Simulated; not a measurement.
# SrAu5, PBE: a self-consistent calculation at fixed positions

Program: an electronic-structure code (development build), plane waves with its own PAW datasets. The cell is a slab in vacuum. It was generated, and needn't be a real material.

## Input

Lengths are in Å, energies in eV and positions fractional. Keys for the starting density, mixing and convergence are left out.

```yaml
crystal:
  lattice:
    - [5.62211, 0.0, 0.0]
    - [0.057368, -4.514149, 0.0]
    - [0.0, 0.0, 12.695997]
  atoms:
    - { symbol: Sr, position: [0.375252, 0.985516, 0.334881] }
    - { symbol: Au, position: [0.457415, 0.023089, 0.061813] }
    - { symbol: Au, position: [0.924569, 0.0204, 0.196451] }
    - { symbol: Au, position: [0.653073, 0.529559, 0.121226] }
    - { symbol: Au, position: [0.923693, 0.500089, 0.341723] }
    - { symbol: Au, position: [0.192886, 0.479983, 0.129635] }
kpoints:
  mp_grid: { grid: [3, 4, 1], shift: [0.0, 0.5, 0.0] }
magnetization:
  spin_polarized: false
scf:
  occupations: { method: fermi_dirac, width: 0.0676 }
  lower_state_search: "off"
hamiltonian:
  pseudopotentials: { kind: paw }
  xc: pbe
basis:
  ecutwfc: 420
```

## Result

- Free energy: -69290.7071 eV per cell, -11548.4512 eV per atom (its zero depends on the PAW datasets)
- Energy extrapolated to zero smearing: -69290.6893 eV per cell
- Valence electrons: 105
- k-points at the start of the run: 6
- Spin: not polarised

Electrons near each atom are the smooth valence density's integral over a sphere (radii in Å: Sr 1.40, Au 1.40). The spheres may overlap, only waves up to 11 Å⁻¹ are summed, and the values aren't ionic charges.

| Atom | Electrons |
|---|---|
| Sr 1 | 7.93 |
| Au 2 | 17.83 |
| Au 3 | 17.79 |
| Au 4 | 17.88 |
| Au 5 | 17.73 |
| Au 6 | 17.83 |

Long-wave Fourier components of the smooth valence density, as the integral over the cell of the density times exp(-iG·r), in electrons:

| h k l | d, Å | Re | Im |
|---|---|---|---|
| 0 0 1 | 12.696 | 34.4 | -74.1 |
| 0 0 2 | 6.348 | -12.1 | -33.7 |
| 1 0 0 | 5.622 | 4.68 | 3.62 |
| 1 0 1 | 5.140 | -12.4 | -16.8 |
| 1 0 -1 | 5.140 | -22.9 | 9.09 |
| 0 1 0 | 4.514 | -8.63 | -2.63 |
| 0 1 1 | 4.253 | 1.26 | 6.06 |
| 0 1 -1 | 4.253 | 4.37 | -10.4 |
| 0 0 3 | 4.232 | -6.64 | -28.7 |
| 1 0 2 | 4.209 | -26.6 | 6.12 |
| 1 0 -2 | 4.209 | -21.4 | -20.4 |
| 0 1 2 | 3.679 | -0.21 | 1.23 |
| 0 1 -2 | 3.679 | 4.04 | -1.39 |
| 1 1 0 | 3.542 | -16.7 | -7.75 |

This state isn't known to be the ground state.
